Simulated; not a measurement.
# Si4Cu4Ho2, PBEsol: a self-consistent calculation at fixed positions

Program: an electronic-structure code (development build), plane waves with its own PAW datasets. The cell is a crystal's, with a point defect. It was generated, and needn't be a real material.

## Input

Lengths are in Å, energies in eV and positions fractional. Keys for the starting density, mixing and convergence are left out.

```yaml
crystal:
  lattice:
    - [-2.015323, 6.157189, 4.693999]
    - [4.026624, -0.032981, 0.039867]
    - [1.949361, 2.042504, -4.709238]
  atoms:
    - { symbol: Si, position: [0.381297, 0.28157, 0.899555] }
    - { symbol: Cu, position: [0.870909, 0.272781, 0.349641] }
    - { symbol: Cu, position: [0.123043, 0.755877, 0.652292] }
    - { symbol: Cu, position: [0.625932, 0.792092, 0.11371] }
    - { symbol: Si, position: [0.203667, 0.393366, 0.442772] }
    - { symbol: Si, position: [0.684795, 0.403537, 0.877374] }
    - { symbol: Cu, position: [0.297309, 0.622752, 0.040761] }
    - { symbol: Si, position: [0.805877, 0.64643, 0.55553] }
    - { symbol: Ho, position: [0.012781, 0.011615, 0.040049] }
    - { symbol: Ho, position: [0.47331, 0.979468, 0.473711] }
kpoints:
  mp_grid: { grid: [3, 5, 4], shift: [0.0, 0.0, 0.0] }
magnetization:
  spin_polarized: false
scf:
  occupations: { method: fermi_dirac, width: 0.014 }
  lower_state_search: "off"
hamiltonian:
  pseudopotentials: { kind: paw }
  xc: pbesol
basis:
  ecutwfc: 420
```

## Result

- Free energy: -51255.5423 eV per cell, -5125.5542 eV per atom (its zero depends on the PAW datasets)
- Energy extrapolated to zero smearing: -51255.5070 eV per cell
- Valence electrons: 134
- k-points at the start of the run: 31
- Spin: not polarised

Electrons near each atom are the smooth valence density's integral over a sphere (radii in Å: Si 1.40, Cu 1.40, Ho 1.40). The spheres may overlap, only waves up to 11 Å⁻¹ are summed, and the values aren't ionic charges.

| Atom | Electrons |
|---|---|
| Si 1 | 3.72 |
| Cu 2 | 18.72 |
| Cu 3 | 18.96 |
| Cu 4 | 18.75 |
| Si 5 | 3.59 |
| Si 6 | 3.76 |
| Cu 7 | 19.24 |
| Si 8 | 3.72 |
| Ho 9 | 18.97 |
| Ho 10 | 19.06 |

Long-wave Fourier components of the smooth valence density, as its integral over the cell times exp(-iG·r), in electrons:

| h k l | d, Å | Re | Im |
|---|---|---|---|
| 1 0 0 | 7.512 | 5.97 | -8.00 |
| 0 0 1 | 5.004 | 8.34 | -19.4 |
| 1 0 -1 | 4.725 | -18.1 | -11.5 |
| 1 0 1 | 3.766 | 21.1 | 1.41 |
| 2 0 0 | 3.756 | 12.2 | -3.74 |
| 0 1 0 | 3.730 | 17.6 | 25.0 |
| 1 -1 -1 | 3.677 | 9.90 | 25.8 |
| 1 -1 0 | 3.584 | -20.0 | 21.8 |
| 0 1 1 | 3.517 | -17.9 | 12.0 |
| 2 0 -1 | 3.428 | -26.9 | -8.00 |
| 1 1 0 | 3.142 | 18.7 | -7.09 |
| 2 -1 -1 | 3.123 | 21.3 | -1.99 |
| 2 -1 0 | 2.896 | -0.13 | -2.98 |
| 1 1 1 | 2.849 | -2.78 | 9.48 |

This state isn't known to be the ground state.
